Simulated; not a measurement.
# HgS4Cd, PBE +U: a self-consistent calculation at fixed positions

Program: an electronic-structure code (development build), plane waves with its own PAW datasets. The cell is strained, with displaced atoms. It was generated, and needn't be a real material.

## Input

Lengths are in Å, energies in eV and positions fractional. Keys for the starting density, mixing and convergence are left out.

```yaml
crystal:
  lattice:
    - [-0.030828, -0.047181, 4.092119]
    - [5.781483, -5.785909, 2.067737]
    - [5.78133, 5.754927, -2.149472]
  atoms:
    - { symbol: Hg, position: [0.095689, 0.98534, 0.019557] }
    - { symbol: S, position: [0.376456, 0.985435, 0.263584] }
    - { symbol: S, position: [0.582853, 0.301323, 0.989006] }
    - { symbol: S, position: [0.176359, 0.997328, 0.719372] }
    - { symbol: S, position: [0.878009, 0.728186, 0.027747] }
    - { symbol: Cd, position: [0.674938, 0.527555, 0.50886] }
kpoints:
  mp_grid: { grid: [5, 3, 3], shift: [0.5, 0.5, 0.5] }
magnetization:
  spin_polarized: false
scf:
  occupations: { method: cold, width: 0.0433 }
  lower_state_search: "off"
hamiltonian:
  pseudopotentials: { kind: paw }
  xc: pbe
  hubbard:
    projectors: all-electron-ortho-atomic
    sites: [{ species: Cd, l: d, u_eff: 3.51 }]
basis:
  ecutwfc: 420
```

## Result

- Free energy: -25666.7473 eV per cell, -4277.7912 eV per atom (its zero depends on the PAW datasets)
- Energy extrapolated to zero smearing: -25666.7474 eV per cell
- Valence electrons: 64
- k-points at the start of the run: 23
- Spin: not polarised

Electrons near each atom are the smooth valence density's integral over a sphere (radii in Å: Hg 1.40, S 1.32, Cd 1.40). The spheres may overlap, only waves up to 11 Å⁻¹ are summed, and the values aren't ionic charges.

| Atom | Electrons |
|---|---|
| Hg 1 | 18.78 |
| S 2 | 5.33 |
| S 3 | 4.77 |
| S 4 | 4.84 |
| S 5 | 4.87 |
| Cd 6 | 18.46 |

Eigenvalues of the Hubbard occupation matrices (for one spin):

- Cd 6 4d: 1.00 1.00 1.00 1.00 1.00

Long-wave Fourier components of the smooth valence density, as its integral over the cell times exp(-iG·r), in electrons:

| h k l | d, Å | Re | Im |
|---|---|---|---|
| 0 1 0 | 8.173 | 8.35 | 5.71 |
| 0 0 1 | 8.127 | 8.93 | -1.85 |
| 0 1 1 | 5.781 | 32.3 | -4.48 |
| 0 1 -1 | 5.746 | 29.2 | 1.71 |
| 0 2 0 | 4.087 | 30.5 | -0.50 |
| 0 0 2 | 4.064 | 30.2 | -6.98 |
| 1 1 -1 | 3.882 | 7.44 | 9.72 |
| 1 0 -1 | 3.875 | 19.3 | -18.5 |
| 1 1 0 | 3.839 | 16.5 | -23.2 |
| 1 0 0 | 3.827 | 3.59 | 3.90 |
| 0 2 1 | 3.660 | -6.23 | 8.17 |
| 0 1 2 | 3.648 | -6.77 | 0.95 |
| 0 2 -1 | 3.642 | -7.75 | 9.29 |
| 0 1 -2 | 3.630 | -10.9 | 5.98 |

This state isn't known to be the ground state.
